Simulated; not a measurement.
# Si4Re4Co2, r2SCAN: a self-consistent calculation at fixed positions

Program: an electronic-structure code (development build), plane waves with its own PAW datasets. The cell is a known structure type with other elements put in, at an estimated volume. It was generated, and needn't be a real material.

## Input

Lengths are in Å, energies in eV and positions fractional. Keys for the starting density, mixing and convergence are left out.

```yaml
crystal:
  lattice:
    - [0.0, 3.809041, 0.0]
    - [3.892329, 0.0, 0.0]
    - [1.946164, 1.90452, -9.666042]
  atoms:
    - { symbol: Si, position: [0.606, 0.356, 0.288] }
    - { symbol: Si, position: [0.394, 0.644, 0.712] }
    - { symbol: Re, position: [0.9629, 0.7129, 0.5742] }
    - { symbol: Re, position: [0.0371, 0.2871, 0.4258] }
    - { symbol: Re, position: [0.4619, 0.2119, 0.5762] }
    - { symbol: Re, position: [0.5381, 0.7881, 0.4238] }
    - { symbol: Co, position: [0.165, 0.915, 0.17] }
    - { symbol: Co, position: [0.835, 0.085, 0.83] }
    - { symbol: Si, position: [0.716, 0.466, 0.068] }
    - { symbol: Si, position: [0.284, 0.534, 0.932] }
kpoints:
  mp_grid: { grid: [5, 5, 2], shift: [0.0, 0.0, 0.5] }
magnetization:
  spin_polarized: false
scf:
  occupations: { method: fermi_dirac, width: 0.0314 }
  lower_state_search: "off"
hamiltonian:
  pseudopotentials: { kind: paw }
  xc: r2scan
basis:
  ecutwfc: 500
```

## Result

- Free energy: -56332.9232 eV per cell, -5633.2923 eV per atom (its zero depends on the PAW datasets)
- Energy extrapolated to zero smearing: -56332.9072 eV per cell
- Valence electrons: 110
- k-points at the start of the run: 25
- Spin: not polarised

Electrons near each atom are the smooth valence density's integral over a sphere (radii in Å: Si 1.40, Re 1.40, Co 1.39). The spheres may overlap, only waves up to 11 Å⁻¹ are summed, and the values aren't ionic charges.

| Atom | Electrons |
|---|---|
| Si 1 | 4.57 |
| Si 2 | 4.57 |
| Re 3 | 14.90 |
| Re 4 | 14.90 |
| Re 5 | 14.82 |
| Re 6 | 14.82 |
| Co 7 | 16.16 |
| Co 8 | 16.16 |
| Si 9 | 3.62 |
| Si 10 | 3.62 |

Long-wave Fourier components of the smooth valence density, as its integral over the cell times exp(-iG·r), in electrons:

| h k l | d, Å | Re | Im |
|---|---|---|---|
| 0 0 1 | 9.666 | -29.6 | 0.00 |
| 0 0 2 | 4.833 | 10.3 | 0.00 |
| 0 1 0 | 3.816 | 18.3 | 0.00 |
| 0 1 1 | 3.816 | 18.3 | 0.00 |
| 1 0 0 | 3.737 | 10.6 | 0.00 |
| 1 0 1 | 3.737 | -10.6 | 0.00 |
| 0 1 -1 | 3.332 | -0.73 | 0.00 |
| 0 1 2 | 3.332 | -0.73 | 0.00 |
| 1 0 2 | 3.279 | -23.2 | 0.00 |
| 1 0 -1 | 3.279 | 23.2 | 0.00 |
| 0 0 3 | 3.222 | -29.2 | 0.00 |
| 0 1 3 | 2.743 | -21.7 | 0.00 |
| 0 1 -2 | 2.743 | -21.7 | 0.00 |
| 1 0 3 | 2.713 | -11.5 | 0.00 |

This state isn't known to be the ground state.
